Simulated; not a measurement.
# Mo4Se8Ga, PBEsol: a self-consistent calculation at fixed positions

Program: an electronic-structure code (development build), plane waves with its own PAW datasets. The cell is strained, with displaced atoms. It was generated, and needn't be a real material.

## Input

Lengths are in Å, energies in eV and positions fractional. Keys for the starting density, mixing and convergence are left out.

```yaml
crystal:
  lattice:
    - [3.667103, 2.118125, 5.863285]
    - [-3.581089, 2.089825, 5.820009]
    - [0.018499, -4.023279, 5.775424]
  atoms:
    - { symbol: Mo, position: [0.400962, 0.401296, 0.412546] }
    - { symbol: Mo, position: [0.39703, 0.805884, 0.390477] }
    - { symbol: Mo, position: [0.402676, 0.400199, 0.799185] }
    - { symbol: Mo, position: [0.803524, 0.401622, 0.396622] }
    - { symbol: Se, position: [0.635649, 0.633015, 0.63583] }
    - { symbol: Se, position: [0.639601, 0.085487, 0.643845] }
    - { symbol: Se, position: [0.643859, 0.636696, 0.092367] }
    - { symbol: Se, position: [0.091899, 0.638708, 0.638336] }
    - { symbol: Se, position: [0.144105, 0.14689, 0.1236] }
    - { symbol: Se, position: [0.143707, 0.587889, 0.127186] }
    - { symbol: Se, position: [0.127137, 0.143732, 0.584139] }
    - { symbol: Se, position: [0.586835, 0.13905, 0.145024] }
    - { symbol: Ga, position: [0.00582, 0.004223, 0.991755] }
kpoints:
  mp_grid: { grid: [3, 3, 3], shift: [0.5, 0.0, 0.5] }
magnetization:
  spin_polarized: false
scf:
  occupations: { method: fermi_dirac, width: 0.0246 }
  lower_state_search: "off"
hamiltonian:
  pseudopotentials: { kind: paw }
  xc: pbesol
basis:
  ecutwfc: 420
```

## Result

- Free energy: -66734.5308 eV per cell, -5133.4254 eV per atom (its zero depends on the PAW datasets)
- Energy extrapolated to zero smearing: -66734.5172 eV per cell
- Valence electrons: 197
- k-points at the start of the run: 14
- Spin: not polarised

Electrons near each atom are the smooth valence density's integral over a sphere (radii in Å: Mo 1.40, Se 1.40, Ga 1.40). The spheres may overlap, only waves up to 11 Å⁻¹ are summed, and the values aren't ionic charges.

| Atom | Electrons |
|---|---|
| Mo 1 | 12.88 |
| Mo 2 | 12.89 |
| Mo 3 | 12.97 |
| Mo 4 | 12.92 |
| Se 5 | 15.30 |
| Se 6 | 15.27 |
| Se 7 | 15.36 |
| Se 8 | 15.30 |
| Se 9 | 15.17 |
| Se 10 | 15.12 |
| Se 11 | 15.16 |
| Se 12 | 15.11 |
| Ga 13 | 12.22 |

Long-wave Fourier components of the smooth valence density, as the integral over the cell of the density times exp(-iG·r), in electrons:

| h k l | d, Å | Re | Im |
|---|---|---|---|
| 1 0 0 | 5.932 | -13.3 | -10.1 |
| 0 1 0 | 5.858 | -14.5 | -10.8 |
| 1 1 1 | 5.818 | -16.8 | 11.2 |
| 0 0 1 | 5.742 | -12.3 | -8.09 |
| 1 1 0 | 5.065 | 7.78 | -0.57 |
| 1 0 1 | 5.062 | 9.09 | 0.00 |
| 0 1 1 | 5.036 | 8.93 | 0.08 |
| 1 -1 0 | 3.624 | 15.5 | 0.96 |
| 2 1 1 | 3.616 | 15.6 | 1.27 |
| 1 2 1 | 3.573 | 16.2 | -1.97 |
| 1 0 -1 | 3.570 | 15.2 | -3.28 |
| 0 1 -1 | 3.546 | 15.0 | -0.29 |
| 1 1 2 | 3.519 | 15.8 | -0.24 |
| 2 0 1 | 3.092 | 13.8 | -9.07 |

This state isn't known to be the ground state.
